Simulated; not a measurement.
# Tl4, a composed functional: a self-consistent calculation at fixed positions

Program: an electronic-structure code (development build), plane waves with its own PAW datasets. The cell is strained, with displaced atoms. It was generated, and needn't be a real material.

## Input

Lengths are in Å, energies in eV and positions fractional. Keys for the starting density, mixing and convergence are left out.

```yaml
crystal:
  lattice:
    - [5.20956, 3.012191, 0.019805]
    - [-1.742338, 3.022269, 0.002356]
    - [0.013955, 0.012408, 5.560052]
  atoms:
    - { symbol: Tl, position: [0.166019, 0.616608, 0.220747] }
    - { symbol: Tl, position: [0.660266, 0.045902, 0.246224] }
    - { symbol: Tl, position: [0.35498, 0.044248, 0.750343] }
    - { symbol: Tl, position: [0.813949, 0.558197, 0.679953] }
kpoints:
  mp_grid: { grid: [2, 4, 2], shift: [0, 0, 0] }
magnetization:
  spin_polarized: false
scf:
  occupations: { method: fermi_dirac }
hamiltonian:
  pseudopotentials: { kind: paw }
  xc: { preset: r2scan0, exx: 0.332 }
basis:
  ecutwfc: 500
```

## Result

The hybrid ran on the mesh above. Its free energy and density were then corrected to a 3×5×3 mesh, by adding the change that an r2SCAN run showed between the two meshes.

- Free energy: -45820.1211 eV per cell, -11455.0303 eV per atom (its zero depends on the PAW datasets)
- Valence electrons: 52
- k-points at the start of the run: 12
- Spin: not polarised

Electrons near each atom are the smooth valence density's integral over a sphere (radii in Å: Tl 1.40). The spheres may overlap, only waves up to 11 Å⁻¹ are summed, and the values aren't ionic charges.

| Atom | Electrons |
|---|---|
| Tl 1 | 11.24 |
| Tl 2 | 11.28 |
| Tl 3 | 11.26 |
| Tl 4 | 11.27 |

Long-wave Fourier components of the smooth valence density, as its integral over the cell times exp(-iG·r), in electrons:

| h k l | d, Å | Re | Im |
|---|---|---|---|
| 1 0 0 | 6.018 | -2.73 | 1.20 |
| 0 0 1 | 5.560 | -2.27 | -0.82 |
| 1 0 1 | 4.097 | -1.22 | -6.73 |
| 1 0 -1 | 4.070 | -0.38 | -2.79 |
| 0 1 0 | 3.489 | 1.96 | 3.71 |
| 1 1 0 | 3.020 | -11.0 | 4.37 |
| 1 -1 0 | 3.016 | -14.7 | -6.72 |
| 2 0 0 | 3.009 | -13.0 | -0.60 |
| 0 1 1 | 2.957 | 4.16 | -1.02 |
| 0 1 -1 | 2.953 | -0.24 | 0.50 |
| 0 0 2 | 2.780 | -22.5 | -7.39 |
| 1 1 1 | 2.659 | 20.9 | -5.13 |
| 1 -1 1 | 2.654 | 15.6 | 10.7 |
| 2 0 1 | 2.654 | -19.1 | -2.69 |

This state isn't known to be the ground state.
